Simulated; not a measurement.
# Si2Os2Nd, LDA: a self-consistent calculation at fixed positions

Program: an electronic-structure code (development build), plane waves with its own PAW datasets. The cell is a slab in vacuum. It was generated, and needn't be a real material.

## Input

Lengths are in Å, energies in eV and positions fractional. Keys for the starting density, mixing and convergence are left out.

```yaml
crystal:
  lattice:
    - [4.205928, 0.0, 0.0]
    - [-0.183008, 4.1646, 0.0]
    - [0.0, 0.0, 20.60518785]
  atoms:
    - { symbol: Si, position: [0.486603, 0.530497, 0.41251747] }
    - { symbol: Si, position: [0.968618, 0.054121, 0.53385307] }
    - { symbol: Os, position: [0.925074, 0.567721, 0.46937371] }
    - { symbol: Os, position: [0.485489, 0.066409, 0.47315083] }
    - { symbol: Nd, position: [0.484073, 0.553801, 0.58748253] }
kpoints:
  mp_grid: { grid: [4, 4, 1], shift: [0.0, 0.0, 0.0] }
magnetization:
  spin_polarized: false
scf:
  occupations: { method: fermi_dirac, width: 0.0223 }
  lower_state_search: "off"
hamiltonian:
  pseudopotentials: { kind: paw }
  xc: lda
efield:
  axis: 3
  dipole_correction: true
basis:
  ecutwfc: 420
```

## Result

- Free energy: -30595.0026 eV per cell, -6119.0005 eV per atom (its zero depends on the PAW datasets)
- Energy extrapolated to zero smearing: -30594.9563 eV per cell
- Valence electrons: 54
- k-points at the start of the run: 10
- Spin: not polarised

Electrons near each atom are the smooth valence density's integral over a sphere (radii in Å: Si 1.40, Os 1.40, Nd 1.40). The spheres may overlap, only waves up to 11 Å⁻¹ are summed, and the values aren't ionic charges.

| Atom | Electrons |
|---|---|
| Si 1 | 3.87 |
| Si 2 | 3.79 |
| Os 3 | 15.05 |
| Os 4 | 15.03 |
| Nd 5 | 11.54 |

Long-wave Fourier components of the smooth valence density, as its integral over the cell times exp(-iG·r), in electrons:

| h k l | d, Å | Re | Im |
|---|---|---|---|
| 0 0 1 | 20.605 | -49.9 | 0.23 |
| 0 0 2 | 10.303 | 39.3 | 0.95 |
| 0 0 3 | 6.868 | -26.0 | -4.09 |
| 0 0 4 | 5.151 | 13.8 | 8.73 |
| 1 0 0 | 4.202 | -10.1 | 3.72 |
| 0 1 0 | 4.165 | -8.34 | 2.70 |
| 0 0 5 | 4.121 | -5.27 | -13.7 |
| 1 0 1 | 4.117 | 9.66 | -6.89 |
| 1 0 -1 | 4.117 | 7.39 | -0.56 |
| 0 1 1 | 4.082 | 5.74 | -4.86 |
| 0 1 -1 | 4.082 | 7.84 | 0.46 |
| 1 0 2 | 3.891 | -6.52 | 8.90 |
| 1 0 -2 | 3.891 | -2.41 | -1.50 |
| 0 1 2 | 3.861 | -1.09 | 5.23 |

This state isn't known to be the ground state.
